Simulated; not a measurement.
# S2CrCu, HSE06: a self-consistent calculation at fixed positions

Program: an electronic-structure code (development build), plane waves with its own PAW datasets. The cell is a known structure type with other elements put in, then strained and with its atoms displaced. It was generated, and needn't be a real material.

## Input

Lengths are in Å, energies in eV and positions fractional. Keys for the starting density, mixing and convergence are left out.

```yaml
crystal:
  lattice:
    - [3.442869, -0.06793, 0.061548]
    - [-1.780264, 2.977962, -0.030638]
    - [-1.632565, 1.015574, 6.027688]
  atoms:
    - { symbol: S, position: [0.014491, 0.000196, 0.007751] }
    - { symbol: S, position: [0.108225, 0.875062, 0.383844] }
    - { symbol: Cr, position: [0.728611, 0.24947, 0.215053], spin: 3.0 }
    - { symbol: Cu, position: [0.252945, 0.748553, 0.78446], spin: 1.0 }
kpoints:
  mp_grid: { grid: [6, 6, 3], shift: [0, 0, 0] }
magnetization:
  spin_polarized: true
scf:
  occupations: { method: cold, width: 0.0357 }
hamiltonian:
  pseudopotentials: { kind: paw }
  xc: hse06
basis:
  ecutwfc: 420
```

## Result

- Free energy: -11806.2353 eV per cell, -2951.5588 eV per atom (its zero depends on the PAW datasets)
- Energy extrapolated to zero smearing: -11806.2353 eV per cell
- Valence electrons: 45
- k-points at the start of the run: 56
- Spin: collinear
- Total spin moment of the cell: about 3.0 μB

Electrons near each atom are the smooth valence density's integral over a sphere (radii in Å: S 1.32, Cr 1.40, Cu 1.40). The spheres may overlap, only waves up to 11 Å⁻¹ are summed, and the values aren't ionic charges. The spin moments are the program's own, from other spheres that don't overlap.

| Atom | Electrons | Spin moment, μB |
|---|---|---|
| S 1 | 5.83 | -0.03 |
| S 2 | 5.81 | -0.11 |
| Cr 3 | 14.02 | 2.65 |
| Cu 4 | 18.50 | 0.02 |

Long-wave Fourier components of the smooth valence density, as the integral over the cell of the density times exp(-iG·r), in electrons:

| h k l | d, Å | Re | Im |
|---|---|---|---|
| 0 0 1 | 6.056 | 7.70 | 1.61 |
| 0 0 2 | 3.028 | -18.9 | 4.56 |
| 1 -1 -1 | 2.966 | 0.56 | 6.98 |
| 0 1 0 | 2.904 | 4.17 | 6.97 |
| 1 0 0 | 2.896 | 2.92 | -7.09 |
| 1 -1 0 | 2.894 | -20.7 | -3.50 |
| 0 1 1 | 2.800 | -20.4 | -1.50 |
| 1 0 -1 | 2.755 | -20.7 | 0.08 |
| 1 0 1 | 2.491 | 20.6 | -0.59 |
| 1 -1 -2 | 2.481 | 20.1 | 2.43 |
| 0 1 -1 | 2.468 | 20.9 | 1.22 |
| 1 -1 1 | 2.359 | -5.42 | -4.36 |
| 0 1 2 | 2.288 | -7.97 | -3.70 |
| 1 0 -2 | 2.242 | -6.69 | 3.21 |

This state isn't known to be the ground state. A hybrid can settle in a wrong state on a partly filled d or f shell, so these values are doubtful.
